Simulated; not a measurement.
# Sc2Os4, PBE: a self-consistent calculation at fixed positions

Program: an electronic-structure code (development build), plane waves with its own PAW datasets. The cell is disordered. It was generated, and needn't be a real material.

## Input

Lengths are in Å, energies in eV and positions fractional. Keys for the starting density, mixing and convergence are left out.

```yaml
crystal:
  lattice:
    - [4.552187, -0.238699, 1.539877]
    - [0.89546, 4.991746, 0.146516]
    - [-0.086834, -0.112678, 5.553362]
  atoms:
    - { symbol: Sc, position: [0.112514, 0.747128, 0.124736] }
    - { symbol: Sc, position: [0.458463, 0.621331, 0.488393] }
    - { symbol: Os, position: [0.907651, 0.93438, 0.723501] }
    - { symbol: Os, position: [0.778153, 0.451434, 0.866394] }
    - { symbol: Os, position: [0.562713, 0.082331, 0.195751] }
    - { symbol: Os, position: [0.9861, 0.264048, 0.347954] }
kpoints:
  mp_grid: { grid: [4, 4, 4], shift: [0.5, 0.5, 0.0] }
magnetization:
  spin_polarized: false
scf:
  occupations: { method: fermi_dirac, width: 0.0457 }
  lower_state_search: "off"
hamiltonian:
  pseudopotentials: { kind: paw }
  xc: pbe
basis:
  ecutwfc: 420
```

## Result

- Free energy: -49806.2314 eV per cell, -8301.0386 eV per atom (its zero depends on the PAW datasets)
- Energy extrapolated to zero smearing: -49806.2033 eV per cell
- Valence electrons: 86
- k-points at the start of the run: 32
- Spin: not polarised

Electrons near each atom are the smooth valence density's integral over a sphere (radii in Å: Sc 1.40, Os 1.40). The spheres may overlap, only waves up to 11 Å⁻¹ are summed, and the values aren't ionic charges.

| Atom | Electrons |
|---|---|
| Sc 1 | 9.61 |
| Sc 2 | 9.50 |
| Os 3 | 14.69 |
| Os 4 | 14.58 |
| Os 5 | 14.70 |
| Os 6 | 14.72 |

Long-wave Fourier components of the smooth valence density, as its integral over the cell times exp(-iG·r), in electrons:

| h k l | d, Å | Re | Im |
|---|---|---|---|
| 0 0 1 | 5.285 | 0.87 | -7.25 |
| 0 1 0 | 5.029 | 3.17 | -3.22 |
| 1 0 0 | 4.540 | 11.7 | 17.1 |
| 1 0 1 | 4.129 | -12.2 | 14.0 |
| 0 1 -1 | 3.708 | 10.5 | 7.23 |
| 1 1 0 | 3.616 | 11.5 | -1.77 |
| 0 1 1 | 3.582 | -9.51 | -3.67 |
| 1 1 1 | 3.347 | -3.10 | 16.1 |
| 1 -1 0 | 3.169 | -7.02 | 1.93 |
| 1 -1 1 | 3.055 | -4.67 | -1.70 |
| 1 0 -1 | 3.016 | 11.8 | -1.70 |
| 1 1 -1 | 2.718 | -5.82 | -0.46 |
| 1 0 2 | 2.669 | -17.2 | -2.74 |
| 0 0 2 | 2.643 | -11.4 | 2.94 |

This state isn't known to be the ground state.
